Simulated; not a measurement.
# S4NbRb3, PBEsol: a self-consistent calculation at fixed positions

Program: an electronic-structure code (development build), plane waves with its own PAW datasets. The cell is a known structure type with other elements put in, at an estimated volume. It was generated, and needn't be a real material.

## Input

Lengths are in Å, energies in eV and positions fractional. Keys for the starting density, mixing and convergence are left out.

```yaml
crystal:
  lattice:
    - [-4.094882, 4.094882, 4.094882]
    - [4.094882, -4.094882, 4.094882]
    - [4.094882, 4.094882, -4.094882]
  atoms:
    - { symbol: S, position: [0.334, 0.334, 0.334] }
    - { symbol: S, position: [0.666, 0.0, 0.0] }
    - { symbol: S, position: [0.0, 0.0, 0.666] }
    - { symbol: S, position: [0.0, 0.666, 0.0] }
    - { symbol: Nb, position: [0.0, 0.0, 0.0] }
    - { symbol: Rb, position: [0.0, 0.5, 0.5] }
    - { symbol: Rb, position: [0.5, 0.0, 0.5] }
    - { symbol: Rb, position: [0.5, 0.5, 0.0] }
kpoints:
  mp_grid: { grid: [3, 3, 3], shift: [0.0, 0.0, 0.0] }
magnetization:
  spin_polarized: false
scf:
  occupations: { method: fermi_dirac }
  lower_state_search: "off"
hamiltonian:
  pseudopotentials: { kind: paw }
  xc: pbesol
basis:
  ecutwfc: 420
```

## Result

- Free energy: -17695.2336 eV per cell, -2211.9042 eV per atom (its zero depends on the PAW datasets)
- Energy extrapolated to zero smearing: -17695.2336 eV per cell
- Valence electrons: 64
- k-points at the start of the run: 4
- Spin: not polarised

Electrons near each atom are the smooth valence density's integral over a sphere (radii in Å: S 1.32, Nb 1.40, Rb 1.40). The spheres may overlap, only waves up to 11 Å⁻¹ are summed, and the values aren't ionic charges.

| Atom | Electrons |
|---|---|
| S 1 | 5.28 |
| S 2 | 5.28 |
| S 3 | 5.28 |
| S 4 | 5.28 |
| Nb 5 | 11.34 |
| Rb 6 | 7.45 |
| Rb 7 | 7.45 |
| Rb 8 | 7.45 |

Long-wave Fourier components of the smooth valence density, as the integral over the cell of the density times exp(-iG·r), in electrons:

| h k l | d, Å | Re | Im |
|---|---|---|---|
| 0 0 1 | 5.791 | 8.52 | 0.00 |
| 0 1 0 | 5.791 | 8.52 | 0.00 |
| 0 1 -1 | 5.791 | 8.52 | 0.00 |
| 1 0 0 | 5.791 | 8.52 | 0.00 |
| 1 0 -1 | 5.791 | 8.52 | 0.00 |
| 1 -1 0 | 5.791 | 8.52 | 0.00 |
| 1 1 -1 | 4.095 | 17.8 | 0.00 |
| 1 -1 1 | 4.095 | 17.8 | 0.00 |
| 1 -1 -1 | 4.095 | 17.8 | 0.00 |
| 0 1 1 | 3.344 | 1.00 | 8.17 |
| 0 1 -2 | 3.344 | 1.00 | 8.17 |
| 0 2 -1 | 3.344 | 1.00 | -8.17 |
| 1 0 1 | 3.344 | 1.00 | 8.17 |
| 1 0 -2 | 3.344 | 1.00 | 8.17 |

This state isn't known to be the ground state.
